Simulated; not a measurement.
# Br4Ge4Se4, a composed functional: a self-consistent calculation at fixed positions

Program: an electronic-structure code (development build), plane waves with its own PAW datasets. The cell is a known structure type with other elements put in, at an estimated volume. It was generated, and needn't be a real material.

## Input

Lengths are in Å, energies in eV and positions fractional. Keys for the starting density, mixing and convergence are left out.

```yaml
crystal:
  lattice:
    - [6.508072, 0.0, 0.0]
    - [0.0, 6.508072, 0.0]
    - [0.0, 0.0, 6.508072]
  atoms:
    - { symbol: Br, position: [0.2539, 0.7461, 0.2461] }
    - { symbol: Br, position: [0.2461, 0.2539, 0.7461] }
    - { symbol: Br, position: [0.7539, 0.7539, 0.7539] }
    - { symbol: Br, position: [0.7461, 0.2461, 0.2539] }
    - { symbol: Ge, position: [0.12677, 0.12677, 0.12677] }
    - { symbol: Ge, position: [0.37323, 0.87323, 0.62677] }
    - { symbol: Ge, position: [0.62677, 0.37323, 0.87323] }
    - { symbol: Ge, position: [0.87323, 0.62677, 0.37323] }
    - { symbol: Se, position: [0.63232, 0.86768, 0.13232] }
    - { symbol: Se, position: [0.86768, 0.13232, 0.63232] }
    - { symbol: Se, position: [0.13232, 0.63232, 0.86768] }
    - { symbol: Se, position: [0.36768, 0.36768, 0.36768] }
kpoints:
  mp_grid: { grid: [3, 3, 3], shift: [0.0, 0.0, 0.0] }
magnetization:
  spin_polarized: false
scf:
  occupations: { method: fermi_dirac }
  lower_state_search: "off"
hamiltonian:
  pseudopotentials: { kind: paw }
  xc: { exchange: { rpbe: 0.26, slater: 0.74 }, correlation: lyp }
basis:
  ecutwfc: 420
```

## Result

- Free energy: -49111.1619 eV per cell, -4092.5968 eV per atom (its zero depends on the PAW datasets)
- Energy extrapolated to zero smearing: -49111.0150 eV per cell
- Valence electrons: 148
- k-points at the start of the run: 4
- Spin: not polarised

Electrons near each atom are the smooth valence density's integral over a sphere (radii in Å: Br 1.40, Ge 1.40, Se 1.40). The spheres may overlap, only waves up to 11 Å⁻¹ are summed, and the values aren't ionic charges.

| Atom | Electrons |
|---|---|
| Br 1 | 6.16 |
| Br 2 | 6.16 |
| Br 3 | 6.16 |
| Br 4 | 6.16 |
| Ge 5 | 12.56 |
| Ge 6 | 12.56 |
| Ge 7 | 12.56 |
| Ge 8 | 12.56 |
| Se 9 | 14.92 |
| Se 10 | 14.92 |
| Se 11 | 14.92 |
| Se 12 | 14.92 |

Long-wave Fourier components of the smooth valence density, as its integral over the cell times exp(-iG·r), in electrons:

| h k l | d, Å | Re | Im |
|---|---|---|---|
| 0 1 1 | 4.602 | 0.00 | 3.92 |
| 0 1 -1 | 4.602 | 0.00 | 3.92 |
| 1 0 1 | 4.602 | 0.00 | 3.92 |
| 1 0 -1 | 4.602 | 0.00 | -3.92 |
| 1 1 0 | 4.602 | 0.00 | 3.92 |
| 1 -1 0 | 4.602 | 0.00 | 3.92 |
| 1 1 1 | 3.757 | -0.32 | 20.1 |
| 1 1 -1 | 3.757 | -0.32 | -20.1 |
| 1 -1 1 | 3.757 | -0.32 | -20.1 |
| 1 -1 -1 | 3.757 | -0.32 | 20.1 |
| 0 0 2 | 3.254 | -17.9 | 0.00 |
| 0 2 0 | 3.254 | -17.9 | 0.00 |
| 2 0 0 | 3.254 | -17.9 | 0.00 |
| 0 1 2 | 2.910 | 0.00 | -54.9 |

This state isn't known to be the ground state.
